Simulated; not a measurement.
# Ni8Tm2B2, r2SCAN: a self-consistent calculation at fixed positions

Program: an electronic-structure code (development build), plane waves with its own PAW datasets. The cell matches entry 1511266 of the Crystallography Open Database, at 1.017 times its volume per atom.

## Input

Lengths are in Å, energies in eV and positions fractional. Keys for the starting density, mixing and convergence are left out.

```yaml
crystal:
  lattice:
    - [4.987547, 0.0, 0.0]
    - [-2.493773, 4.319346, 0.0]
    - [0.0, 0.0, 6.955416]
  atoms:
    - { symbol: Ni, position: [0.3333, 0.6667, 0.0] }
    - { symbol: Ni, position: [0.6666, 0.3333, 0.0] }
    - { symbol: Tm, position: [0.0, 0.0, 0.0] }
    - { symbol: Ni, position: [0.5, 0.0, 0.287] }
    - { symbol: Ni, position: [0.5, 0.5, 0.287] }
    - { symbol: Ni, position: [0.0, 0.5, 0.287] }
    - { symbol: Ni, position: [0.0, 0.5, 0.713] }
    - { symbol: Ni, position: [0.5, 0.5, 0.713] }
    - { symbol: Ni, position: [0.5, 0.0, 0.713] }
    - { symbol: B, position: [0.3333, 0.6667, 0.5] }
    - { symbol: B, position: [0.6666, 0.3333, 0.5] }
    - { symbol: Tm, position: [0.0, 0.0, 0.5] }
kpoints:
  mp_grid: { grid: [4, 4, 3], shift: [0.0, 0.0, 0.5] }
magnetization:
  spin_polarized: false
scf:
  occupations: { method: fermi_dirac }
  lower_state_search: standard
hamiltonian:
  pseudopotentials: { kind: paw }
  xc: r2scan
basis:
  ecutwfc: 500
```

## Result

- Free energy: -72924.1317 eV per cell, -6077.0110 eV per atom (its zero depends on the PAW datasets)
- Energy extrapolated to zero smearing: -72923.7337 eV per cell
- Valence electrons: 196
- k-points at the start of the run: 26 (the crystal's symmetry wasn't imposed)
- Spin: not polarised

Electrons near each atom are the smooth valence density's integral over a sphere (radii in Å: Ni 1.38, Tm 1.40, B 1.15). The spheres may overlap, only waves up to 11 Å⁻¹ are summed, and the values aren't ionic charges.

| Atom | Electrons |
|---|---|
| Ni 1 | 17.71 |
| Ni 2 | 17.71 |
| Tm 3 | 20.86 |
| Ni 4 | 18.08 |
| Ni 5 | 18.08 |
| Ni 6 | 18.08 |
| Ni 7 | 18.08 |
| Ni 8 | 18.08 |
| Ni 9 | 18.08 |
| B 10 | 3.05 |
| B 11 | 3.05 |
| Tm 12 | 20.88 |

Long-wave Fourier components of the smooth valence density, as its integral over the cell times exp(-iG·r), in electrons:

| h k l | d, Å | Re | Im |
|---|---|---|---|
| 0 0 1 | 6.955 | 5.33 | 0.00 |
| 0 1 0 | 4.319 | -11.6 | 0.00 |
| 1 0 0 | 4.319 | -11.6 | -0.01 |
| 1 -1 0 | 4.319 | -11.6 | -0.01 |
| 0 1 1 | 3.669 | -6.24 | 0.00 |
| 0 1 -1 | 3.669 | -6.24 | 0.00 |
| 1 0 1 | 3.669 | -6.25 | 0.00 |
| 1 0 -1 | 3.669 | -6.25 | 0.00 |
| 1 -1 1 | 3.669 | -6.25 | 0.00 |
| 1 -1 -1 | 3.669 | -6.25 | 0.00 |
| 0 0 2 | 3.478 | -11.3 | 0.00 |
| 0 1 2 | 2.709 | 38.7 | 0.00 |
| 0 1 -2 | 2.709 | 38.7 | 0.00 |
| 1 0 2 | 2.709 | 38.7 | 0.00 |

This state isn't known to be the ground state.
